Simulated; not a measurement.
# Ga2Na2Re4K4, r2SCAN: a self-consistent calculation at fixed positions

Program: an electronic-structure code (development build), plane waves with its own PAW datasets. The cell is a known structure type with other elements put in, then strained and with its atoms displaced. It was generated, and needn't be a real material.

## Input

Lengths are in Å, energies in eV and positions fractional. Keys for the starting density, mixing and convergence are left out.

```yaml
crystal:
  lattice:
    - [0.023007, 0.013596, 6.196232]
    - [6.426051, 0.01485, 0.023769]
    - [3.217791, 7.023052, -3.070843]
  atoms:
    - { symbol: Ga, position: [0.751066, 0.498933, 0.003657] }
    - { symbol: Ga, position: [0.244696, 0.500098, 0.997717] }
    - { symbol: Na, position: [0.255406, 0.01674, 0.010925] }
    - { symbol: Na, position: [0.761167, 0.983628, 0.017789] }
    - { symbol: Re, position: [0.572927, 0.61463, 0.18309] }
    - { symbol: Re, position: [0.40462, 0.380941, 0.783105] }
    - { symbol: Re, position: [0.918163, 0.78153, 0.824129] }
    - { symbol: Re, position: [0.104698, 0.196097, 0.204061] }
    - { symbol: K, position: [0.811753, 0.431386, 0.651764] }
    - { symbol: K, position: [0.169725, 0.605598, 0.329882] }
    - { symbol: K, position: [0.665159, 0.093013, 0.338723] }
    - { symbol: K, position: [0.324646, 0.946202, 0.656268] }
kpoints:
  mp_grid: { grid: [3, 3, 3], shift: [0.5, 0.0, 0.5] }
magnetization:
  spin_polarized: false
scf:
  occupations: { method: fermi_dirac }
  lower_state_search: "off"
hamiltonian:
  pseudopotentials: { kind: paw }
  xc: r2scan
basis:
  ecutwfc: 500
```

## Result

- Free energy: -60228.2912 eV per cell, -5019.0243 eV per atom (its zero depends on the PAW datasets)
- Energy extrapolated to zero smearing: -60227.8716 eV per cell
- Valence electrons: 140
- k-points at the start of the run: 14
- Spin: not polarised

Electrons near each atom are the smooth valence density's integral over a sphere (radii in Å: Ga 1.40, Na 1.40, Re 1.40, K 1.40). The spheres may overlap, only waves up to 11 Å⁻¹ are summed, and the values aren't ionic charges.

| Atom | Electrons |
|---|---|
| Ga 1 | 12.65 |
| Ga 2 | 12.81 |
| Na 3 | 8.63 |
| Na 4 | 8.60 |
| Re 5 | 13.59 |
| Re 6 | 13.46 |
| Re 7 | 13.63 |
| Re 8 | 13.56 |
| K 9 | 7.94 |
| K 10 | 7.95 |
| K 11 | 7.96 |
| K 12 | 7.92 |

Long-wave Fourier components of the smooth valence density, as its integral over the cell times exp(-iG·r), in electrons:

| h k l | d, Å | Re | Im |
|---|---|---|---|
| 0 0 1 | 7.022 | 42.1 | -2.22 |
| 0 1 1 | 5.854 | -16.7 | 0.76 |
| 0 1 0 | 5.833 | -18.8 | -0.05 |
| 1 0 0 | 5.678 | -0.73 | -2.93 |
| 1 0 -1 | 5.660 | 2.74 | 0.91 |
| 1 1 0 | 4.477 | -1.10 | 0.61 |
| 1 -1 -1 | 4.444 | -4.36 | 0.27 |
| 0 1 2 | 3.792 | -4.23 | 3.93 |
| 1 1 1 | 3.786 | -18.2 | -2.03 |
| 0 1 -1 | 3.776 | -4.61 | 6.15 |
| 1 1 -1 | 3.764 | 13.8 | 3.15 |
| 1 -1 -2 | 3.755 | -16.5 | 4.21 |
| 1 -1 0 | 3.755 | 16.5 | -4.41 |
| 1 0 1 | 3.743 | 1.58 | 0.52 |

This state isn't known to be the ground state.
